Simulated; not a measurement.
# Ni2Si2HfS2F2Gd2, PBEsol: a self-consistent calculation at fixed positions

Program: an electronic-structure code (development build), plane waves with its own PAW datasets. The cell is a stack of two films. It was generated, and needn't be a real material.

## Input

Lengths are in Å, energies in eV and positions fractional. Keys for the starting density, mixing and convergence are left out.

```yaml
crystal:
  lattice:
    - [3.768084, 0.063817, -0.006726]
    - [0.063817, 3.714502, 0.027647]
    - [-0.022176, 0.091155, 12.617899]
  atoms:
    - { symbol: Ni, position: [0.223488, 0.593741, 0.333538], spin: 2.0 }
    - { symbol: Ni, position: [0.718569, 0.1011, 0.332358], spin: 2.0 }
    - { symbol: Si, position: [0.735425, 0.598358, 0.236603] }
    - { symbol: Si, position: [0.734342, 0.600577, 0.043188] }
    - { symbol: Hf, position: [0.221265, 0.095421, 0.139553] }
    - { symbol: S, position: [0.861249, 0.688159, 0.849579] }
    - { symbol: S, position: [0.344418, 0.180568, 0.682476] }
    - { symbol: F, position: [0.369264, 0.657001, 0.483617] }
    - { symbol: F, position: [0.849965, 0.19679, 0.487143] }
    - { symbol: Gd, position: [0.856501, 0.66396, 0.624275], spin: 7.0 }
    - { symbol: Gd, position: [0.35689, 0.171121, 0.911559], spin: 7.0 }
kpoints:
  mp_grid: { grid: [5, 5, 2], shift: [0.0, 0.5, 0.0] }
magnetization:
  spin_polarized: true
scf:
  occupations: { method: fermi_dirac }
hamiltonian:
  pseudopotentials: { kind: paw }
  xc: pbesol
basis:
  ecutwfc: 420
```

## Result

- Free energy: -50287.6781 eV per cell, -4571.6071 eV per atom (its zero depends on the PAW datasets)
- Energy extrapolated to zero smearing: -50287.6033 eV per cell
- Valence electrons: 132
- k-points at the start of the run: 26
- Spin: collinear
- Total spin moment of the cell: about -0.1 μB

Electrons near each atom are the smooth valence density's integral over a sphere (radii in Å: Ni 1.38, Si 1.40, Hf 1.40, S 1.32, F 0.96, Gd 1.40). The spheres may overlap, only waves up to 11 Å⁻¹ are summed, and the values aren't ionic charges. The spin moments are the program's own, from other spheres that don't overlap.

| Atom | Electrons | Spin moment, μB |
|---|---|---|
| Ni 1 | 17.84 | -0.02 |
| Ni 2 | 17.82 | -0.02 |
| Si 3 | 4.02 | 0.00 |
| Si 4 | 3.51 | 0.02 |
| Hf 5 | 23.95 | -0.05 |
| S 6 | 5.49 | 0.02 |
| S 7 | 5.46 | 0.00 |
| F 8 | 6.66 | 0.00 |
| F 9 | 6.66 | 0.00 |
| Gd 10 | 15.67 | 6.83 |
| Gd 11 | 15.92 | -6.86 |

Long-wave Fourier components of the smooth valence density, as its integral over the cell times exp(-iG·r), in electrons:

| h k l | d, Å | Re | Im |
|---|---|---|---|
| 0 0 1 | 12.617 | -7.91 | -24.9 |
| 0 0 2 | 6.308 | -6.33 | 5.74 |
| 0 0 3 | 4.206 | 9.70 | 9.85 |
| 1 0 0 | 3.766 | 2.34 | -15.8 |
| 0 1 0 | 3.713 | 11.4 | -10.6 |
| 1 0 -1 | 3.613 | 6.99 | -22.0 |
| 1 0 1 | 3.605 | -20.4 | -23.3 |
| 0 1 1 | 3.576 | 9.19 | -29.1 |
| 0 1 -1 | 3.547 | 27.0 | -6.90 |
| 1 0 -2 | 3.240 | 0.58 | 14.2 |
| 1 0 2 | 3.228 | -7.38 | -13.1 |
| 0 1 2 | 3.220 | 2.32 | -8.22 |
| 0 1 -2 | 3.179 | -6.15 | 4.45 |
| 0 0 4 | 3.154 | -37.8 | -5.13 |

This state isn't known to be the ground state.
